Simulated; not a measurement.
# BaTe2Zn2, a composed functional: a self-consistent calculation at fixed positions

Program: an electronic-structure code (development build), plane waves with its own PAW datasets. The cell is a known structure type with other elements put in, then strained and with its atoms displaced. It was generated, and needn't be a real material.

## Input

Lengths are in Å, energies in eV and positions fractional. Keys for the starting density, mixing and convergence are left out.

```yaml
crystal:
  lattice:
    - [-0.013077, 4.497635, -0.141888]
    - [4.27475, -0.013077, -0.121287]
    - [2.330436, 2.475782, -7.539169]
  atoms:
    - { symbol: Ba, position: [0.924257, 0.025465, 0.036155] }
    - { symbol: Te, position: [0.339719, 0.380927, 0.266025] }
    - { symbol: Te, position: [0.644302, 0.711989, 0.702974] }
    - { symbol: Zn, position: [0.755934, 0.35883, 0.505952] }
    - { symbol: Zn, position: [0.274027, 0.74945, 0.503129] }
kpoints:
  mp_grid: { grid: [4, 5, 3], shift: [0.5, 0.5, 0.0] }
magnetization:
  spin_polarized: false
scf:
  occupations: { method: fermi_dirac, width: 0.0139 }
  lower_state_search: "off"
hamiltonian:
  pseudopotentials: { kind: paw }
  xc:
    exchange: { pbe: { weight: 1.0, kappa: 1.112, mu: 0.2647 } }
    correlation: pbesol
basis:
  ecutwfc: 420
```

## Result

- Free energy: -26781.6848 eV per cell, -5356.3370 eV per atom (its zero depends on the PAW datasets)
- Energy extrapolated to zero smearing: -26781.6842 eV per cell
- Valence electrons: 66
- k-points at the start of the run: 30
- Spin: not polarised

Electrons near each atom are the smooth valence density's integral over a sphere (radii in Å: Ba 1.40, Te 1.40, Zn 1.40). The spheres may overlap, only waves up to 11 Å⁻¹ are summed, and the values aren't ionic charges.

| Atom | Electrons |
|---|---|
| Ba 1 | 7.37 |
| Te 2 | 14.22 |
| Te 3 | 14.26 |
| Zn 4 | 11.33 |
| Zn 5 | 11.26 |

Long-wave Fourier components of the smooth valence density, as its integral over the cell times exp(-iG·r), in electrons:

| h k l | d, Å | Re | Im |
|---|---|---|---|
| 0 0 1 | 7.388 | -20.1 | -1.79 |
| 1 0 1 | 4.375 | -10.2 | -1.15 |
| 1 0 0 | 4.223 | -10.1 | 1.92 |
| 0 1 1 | 4.164 | -6.16 | -1.02 |
| 0 1 0 | 4.043 | -12.4 | 4.78 |
| 0 0 2 | 3.694 | 2.85 | -7.14 |
| 1 0 2 | 3.428 | 20.7 | 4.49 |
| 0 1 2 | 3.319 | 13.7 | -1.48 |
| 1 0 -1 | 3.219 | 22.4 | 1.53 |
| 0 1 -1 | 3.141 | 26.3 | -8.54 |
| 1 -1 0 | 3.108 | 5.81 | 4.78 |
| 1 1 1 | 3.081 | 7.32 | 4.97 |
| 1 1 2 | 2.932 | 17.8 | -7.95 |
| 1 -1 1 | 2.868 | 13.2 | 2.43 |

This state isn't known to be the ground state.
